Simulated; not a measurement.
# CCl2, B3LYP: a self-consistent calculation at fixed positions

Program: an electronic-structure code (development build), plane waves with its own PAW datasets. The system is an isolated atom, molecule or cluster in a periodic box.

## Input

Lengths are in Å, energies in eV and positions fractional. Keys for the starting density, mixing and convergence are left out.

```yaml
crystal:
  lattice:
    - [11.936737, 0.0, 0.0]
    - [0.0, 9.614887, 0.0]
    - [0.0, 0.0, 9.354913]
  atoms:
    - { symbol: C, position: [0.525719051, 0.443039261, 0.549687216], spin: 2.0 }
    - { symbol: Cl, position: [0.381517012, 0.509473954, 0.546312405] }
    - { symbol: Cl, position: [0.618482988, 0.556960739, 0.450312784] }
kpoints:
  mp_grid: { grid: [1, 1, 1], shift: [0, 0, 0] }
magnetization:
  spin_polarized: true
scf:
  occupations: { method: gaussian, width: 0.0728 }
hamiltonian:
  pseudopotentials: { kind: paw }
  xc: b3lyp
basis:
  ecutwfc: 420
```

## Result

- Free energy: -2419.3384 eV per cell, -806.4461 eV per atom (its zero depends on the PAW datasets)
- Valence electrons: 18
- k-points at the start of the run: 1
- Spin: collinear, with every site's spin moment under 0.01 μB

Electrons near each atom are the smooth valence density's integral over a sphere (radii in Å: C 1.06, Cl 1.28). The spheres may overlap, only waves up to 11 Å⁻¹ are summed, and the values aren't ionic charges.

| Atom | Electrons |
|---|---|
| C 1 | 3.41 |
| Cl 2 | 6.22 |
| Cl 3 | 6.24 |

Long-wave Fourier components of the smooth valence density, as its integral over the cell times exp(-iG·r), in electrons:

| h k l | d, Å | Re | Im |
|---|---|---|---|
| 1 0 0 | 11.937 | -13.6 | 0.62 |
| 0 1 0 | 9.615 | -16.1 | 1.29 |
| 0 0 1 | 9.355 | -15.9 | 1.06 |
| 1 1 0 | 7.488 | 11.1 | -0.89 |
| 1 -1 0 | 7.488 | 13.1 | 0.32 |
| 1 0 1 | 7.363 | 14.3 | -1.56 |
| 1 0 -1 | 7.363 | 9.77 | 0.49 |
| 0 1 1 | 6.705 | 15.2 | -2.15 |
| 0 1 -1 | 6.705 | 13.2 | -0.14 |
| 2 0 0 | 5.968 | 4.16 | -1.05 |
| 1 1 1 | 5.846 | -12.8 | 2.26 |
| 1 1 -1 | 5.846 | -6.99 | -0.70 |
| 1 -1 1 | 5.846 | -12.9 | 0.13 |
| 1 -1 -1 | 5.846 | -10.4 | -0.71 |

This state isn't known to be the ground state.
